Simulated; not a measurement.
# Mg3NF3, r2SCAN: a self-consistent calculation at fixed positions

Program: an electronic-structure code (development build), plane waves with its own PAW datasets. The cell is disordered. It was generated, and needn't be a real material.

## Input

Lengths are in Å, energies in eV and positions fractional. Keys for the starting density, mixing and convergence are left out.

```yaml
crystal:
  lattice:
    - [3.857598, -0.287977, -1.287669]
    - [-0.89535, 4.411121, -0.426406]
    - [3.338377, 0.383396, 3.678154]
  atoms:
    - { symbol: Mg, position: [0.112739, 0.83372, 0.213259] }
    - { symbol: Mg, position: [0.403909, 0.263427, 0.813265] }
    - { symbol: Mg, position: [0.053638, 0.649932, 0.706925] }
    - { symbol: "N", position: [0.563378, 0.974455, 0.389933] }
    - { symbol: F, position: [0.710843, 0.107674, 0.036602] }
    - { symbol: F, position: [0.375498, 0.284015, 0.377524] }
    - { symbol: F, position: [0.929263, 0.286445, 0.295459] }
kpoints:
  mp_grid: { grid: [5, 4, 4], shift: [0.0, 0.0, 0.5] }
magnetization:
  spin_polarized: false
scf:
  occupations: { method: cold, width: 0.0164 }
  lower_state_search: "off"
hamiltonian:
  pseudopotentials: { kind: paw }
  xc: r2scan
basis:
  ecutwfc: 500
```

## Result

- Free energy: -8585.0193 eV per cell, -1226.4313 eV per atom (its zero depends on the PAW datasets)
- Energy extrapolated to zero smearing: -8585.0193 eV per cell
- Valence electrons: 56
- k-points at the start of the run: 40
- Spin: not polarised

Electrons near each atom are the smooth valence density's integral over a sphere (radii in Å: Mg 1.40, N 1.02, F 0.96). The spheres may overlap, only waves up to 11 Å⁻¹ are summed, and the values aren't ionic charges.

| Atom | Electrons |
|---|---|
| Mg 1 | 9.12 |
| Mg 2 | 9.02 |
| Mg 3 | 9.01 |
| N 4 | 4.67 |
| F 5 | 6.79 |
| F 6 | 6.79 |
| F 7 | 6.80 |

Long-wave Fourier components of the smooth valence density, as its integral over the cell times exp(-iG·r), in electrons:

| h k l | d, Å | Re | Im |
|---|---|---|---|
| 0 0 1 | 4.572 | -0.60 | -7.01 |
| 0 1 0 | 4.400 | 4.83 | -9.73 |
| 1 0 0 | 3.674 | 2.82 | -6.37 |
| 1 0 1 | 3.610 | 3.20 | 0.39 |
| 0 1 -1 | 3.239 | 6.87 | 8.00 |
| 1 -1 1 | 3.158 | 4.71 | 2.74 |
| 1 -1 0 | 3.134 | -8.86 | -10.0 |
| 0 1 1 | 3.106 | 2.06 | -10.3 |
| 1 1 0 | 2.585 | -1.26 | 18.6 |
| 1 1 1 | 2.528 | -3.21 | -5.30 |
| 1 0 -1 | 2.446 | -3.21 | 7.79 |
| 1 0 2 | 2.390 | -8.00 | -1.18 |
| 0 0 2 | 2.286 | -14.3 | 5.96 |
| 1 -1 2 | 2.268 | 0.56 | 19.3 |

This state isn't known to be the ground state.
